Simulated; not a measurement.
# Nb6In2, r2SCAN: a self-consistent calculation at fixed positions

Program: an electronic-structure code (development build), plane waves with its own PAW datasets. The cell is strained, with displaced atoms. It was generated, and needn't be a real material.

## Input

Lengths are in Å, energies in eV and positions fractional. Keys for the starting density, mixing and convergence are left out.

```yaml
crystal:
  lattice:
    - [5.171656, 0.043723, 0.07715]
    - [0.043723, 5.171589, -0.011811]
    - [0.07715, -0.011811, 5.282279]
  atoms:
    - { symbol: Nb, position: [0.252836, 0.997607, 0.510137] }
    - { symbol: Nb, position: [0.520606, 0.745234, 0.023532] }
    - { symbol: Nb, position: [0.750556, 0.001537, 0.51706] }
    - { symbol: Nb, position: [0.512064, 0.247953, 0.99336] }
    - { symbol: Nb, position: [0.992515, 0.52108, 0.747257] }
    - { symbol: Nb, position: [0.99534, 0.502795, 0.262298] }
    - { symbol: In, position: [0.008666, 0.012352, 0.00712] }
    - { symbol: In, position: [0.478831, 0.497512, 0.50215] }
kpoints:
  mp_grid: { grid: [4, 4, 4], shift: [0.0, 0.5, 0.5] }
magnetization:
  spin_polarized: false
scf:
  occupations: { method: fermi_dirac, width: 0.1309 }
  lower_state_search: "off"
hamiltonian:
  pseudopotentials: { kind: paw }
  xc: r2scan
basis:
  ecutwfc: 500
```

## Result

- Free energy: -38605.6336 eV per cell, -4825.7042 eV per atom (its zero depends on the PAW datasets)
- Energy extrapolated to zero smearing: -38605.3888 eV per cell
- Valence electrons: 104
- k-points at the start of the run: 32
- Spin: not polarised

Electrons near each atom are the smooth valence density's integral over a sphere (radii in Å: Nb 1.40, In 1.40). The spheres may overlap, only waves up to 11 Å⁻¹ are summed, and the values aren't ionic charges.

| Atom | Electrons |
|---|---|
| Nb 1 | 11.54 |
| Nb 2 | 11.53 |
| Nb 3 | 11.53 |
| Nb 4 | 11.52 |
| Nb 5 | 11.52 |
| Nb 6 | 11.50 |
| In 7 | 11.95 |
| In 8 | 11.98 |

Long-wave Fourier components of the smooth valence density, as its integral over the cell times exp(-iG·r), in electrons:

| h k l | d, Å | Re | Im |
|---|---|---|---|
| 0 0 1 | 5.280 | -1.03 | 0.37 |
| 0 1 0 | 5.171 | -0.13 | 0.61 |
| 1 0 0 | 5.169 | 0.03 | 0.92 |
| 1 0 1 | 3.750 | 0.14 | 2.82 |
| 0 1 -1 | 3.704 | 1.26 | -1.73 |
| 1 1 0 | 3.687 | 0.80 | 0.79 |
| 0 1 1 | 3.686 | 2.46 | 0.28 |
| 1 0 -1 | 3.640 | 0.99 | 2.03 |
| 1 -1 0 | 3.625 | 1.53 | -0.69 |
| 1 1 1 | 3.049 | -2.01 | -2.17 |
| 1 -1 1 | 3.023 | 3.36 | -1.15 |
| 1 1 -1 | 2.999 | 2.67 | -1.92 |
| 1 -1 -1 | 2.955 | -0.45 | -0.41 |
| 0 0 2 | 2.640 | 24.7 | -3.28 |

This state isn't known to be the ground state.
